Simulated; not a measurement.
# OCH, r2SCAN: a self-consistent calculation at fixed positions

Program: an electronic-structure code (development build), plane waves with its own PAW datasets. The system is an isolated atom, molecule or cluster in a periodic box.

## Input

Lengths are in Å, energies in eV and positions fractional. Keys for the starting density, mixing and convergence are left out.

```yaml
crystal:
  lattice:
    - [8.551248, 0.0, 0.0]
    - [0.0, 9.588383, 0.0]
    - [0.0, 0.0, 8.7591]
  atoms:
    - { symbol: O, position: [0.540827742, 0.421994925, 0.434376883] }
    - { symbol: C, position: [0.462613705, 0.465912606, 0.544199438], spin: 1.0 }
    - { symbol: H, position: [0.459172258, 0.578005075, 0.565623117] }
kpoints:
  mp_grid: { grid: [1, 1, 1], shift: [0.0, 0.0, 0.0] }
magnetization:
  spin_polarized: true
scf:
  occupations: { method: gaussian, width: 0.0365 }
hamiltonian:
  pseudopotentials: { kind: paw }
  xc: r2scan
basis:
  ecutwfc: 500
```

## Result

- Free energy: -832.8779 eV per cell, -277.6260 eV per atom (its zero depends on the PAW datasets)
- Energy extrapolated to zero smearing: -832.8779 eV per cell
- Valence electrons: 11
- k-points at the start of the run: 1
- Spin: collinear
- Total spin moment of the cell: about 1.0 μB

Electrons near each atom are the smooth valence density's integral over a sphere (radii in Å: O 0.95, C 1.06, H 0.66). The spheres may overlap, only waves up to 11 Å⁻¹ are summed, and the values aren't ionic charges. The spin moments are the program's own, from other spheres that don't overlap.

| Atom | Electrons | Spin moment, μB |
|---|---|---|
| O 1 | 5.82 | 0.19 |
| C 2 | 4.52 | 0.12 |
| H 3 | 0.85 | 0.07 |

Long-wave Fourier components of the smooth valence density, as its integral over the cell times exp(-iG·r), in electrons:

| h k l | d, Å | Re | Im |
|---|---|---|---|
| 0 1 0 | 9.588 | -9.60 | -3.25 |
| 0 0 1 | 8.759 | -9.69 | -1.03 |
| 1 0 0 | 8.551 | -10.1 | 0.42 |
| 0 1 1 | 6.467 | 7.46 | 3.65 |
| 0 1 -1 | 6.467 | 9.49 | 2.05 |
| 1 1 0 | 6.382 | 9.38 | 2.67 |
| 1 -1 0 | 6.382 | 8.21 | -3.28 |
| 1 0 1 | 6.119 | 9.80 | 0.61 |
| 1 0 -1 | 6.119 | 7.94 | -1.35 |
| 1 1 1 | 5.158 | -8.15 | -3.41 |
| 1 1 -1 | 5.158 | -8.42 | -1.29 |
| 1 -1 1 | 5.158 | -9.01 | 2.40 |
| 1 -1 -1 | 5.158 | -5.49 | 3.35 |
| 0 2 0 | 4.794 | 6.19 | 5.14 |

This state isn't known to be the ground state.
